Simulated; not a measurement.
# K2CuClO2, ωPBEh: a self-consistent calculation at fixed positions

Program: an electronic-structure code (development build), plane waves with its own PAW datasets. The cell is a known structure type with other elements put in, then strained and with its atoms displaced. It was generated, and needn't be a real material.

## Input

Lengths are in Å, energies in eV and positions fractional. Keys for the starting density, mixing and convergence are left out.

```yaml
crystal:
  lattice:
    - [2.054938, 3.889443, -0.084375]
    - [-2.15882, 3.94942, -0.112848]
    - [0.09822, -2.867268, 9.209777]
  atoms:
    - { symbol: K, position: [0.235628, 0.274239, 0.766852] }
    - { symbol: K, position: [0.745947, 0.764693, 0.247289] }
    - { symbol: Cu, position: [0.489204, 0.500651, 0.494978] }
    - { symbol: Cl, position: [0.997059, 0.978012, 0.996862] }
    - { symbol: O, position: [0.419194, 0.443263, 0.311942] }
    - { symbol: O, position: [0.557089, 0.579432, 0.67936] }
kpoints:
  mp_grid: { grid: [3, 3, 1], shift: [0, 0, 0] }
magnetization:
  spin_polarized: false
scf:
  occupations: { method: fermi_dirac, width: 0.0769 }
hamiltonian:
  pseudopotentials: { kind: paw }
  xc: wpbeh
basis:
  ecutwfc: 420
```

## Result

The hybrid ran on the mesh above. Its free energy and density were then corrected to a 5×5×2 mesh, by adding the change that a PBE run showed between the two meshes.

- Free energy: -11918.3814 eV per cell, -1986.3969 eV per atom (its zero depends on the PAW datasets)
- Valence electrons: 56
- k-points at the start of the run: 5
- Spin: not polarised

Electrons near each atom are the smooth valence density's integral over a sphere (radii in Å: K 1.40, Cu 1.40, Cl 1.28, O 0.95). The spheres may overlap, only waves up to 11 Å⁻¹ are summed, and the values aren't ionic charges.

| Atom | Electrons |
|---|---|
| K 1 | 7.85 |
| K 2 | 7.88 |
| Cu 3 | 19.86 |
| Cl 4 | 6.16 |
| O 5 | 5.60 |
| O 6 | 5.58 |

Long-wave Fourier components of the smooth valence density, as its integral over the cell times exp(-iG·r), in electrons:

| h k l | d, Å | Re | Im |
|---|---|---|---|
| 0 0 1 | 9.134 | -15.2 | -0.62 |
| 0 0 2 | 4.567 | 1.34 | 2.04 |
| 1 1 -1 | 3.904 | -21.7 | 0.40 |
| 1 1 0 | 3.712 | 14.7 | 2.51 |
| 0 1 0 | 3.699 | -20.6 | 1.39 |
| 0 1 -1 | 3.653 | 15.7 | 0.15 |
| 1 0 0 | 3.630 | -19.8 | -1.64 |
| 1 0 -1 | 3.556 | 15.8 | -0.28 |
| 1 1 -2 | 3.478 | 32.1 | 0.72 |
| 0 1 1 | 3.241 | 29.3 | -0.74 |
| 1 0 1 | 3.216 | 29.3 | 1.75 |
| 0 1 -2 | 3.150 | -9.06 | 1.04 |
| 1 1 1 | 3.109 | -7.60 | -0.56 |
| 1 0 -2 | 3.068 | -9.72 | -0.31 |

This state isn't known to be the ground state.
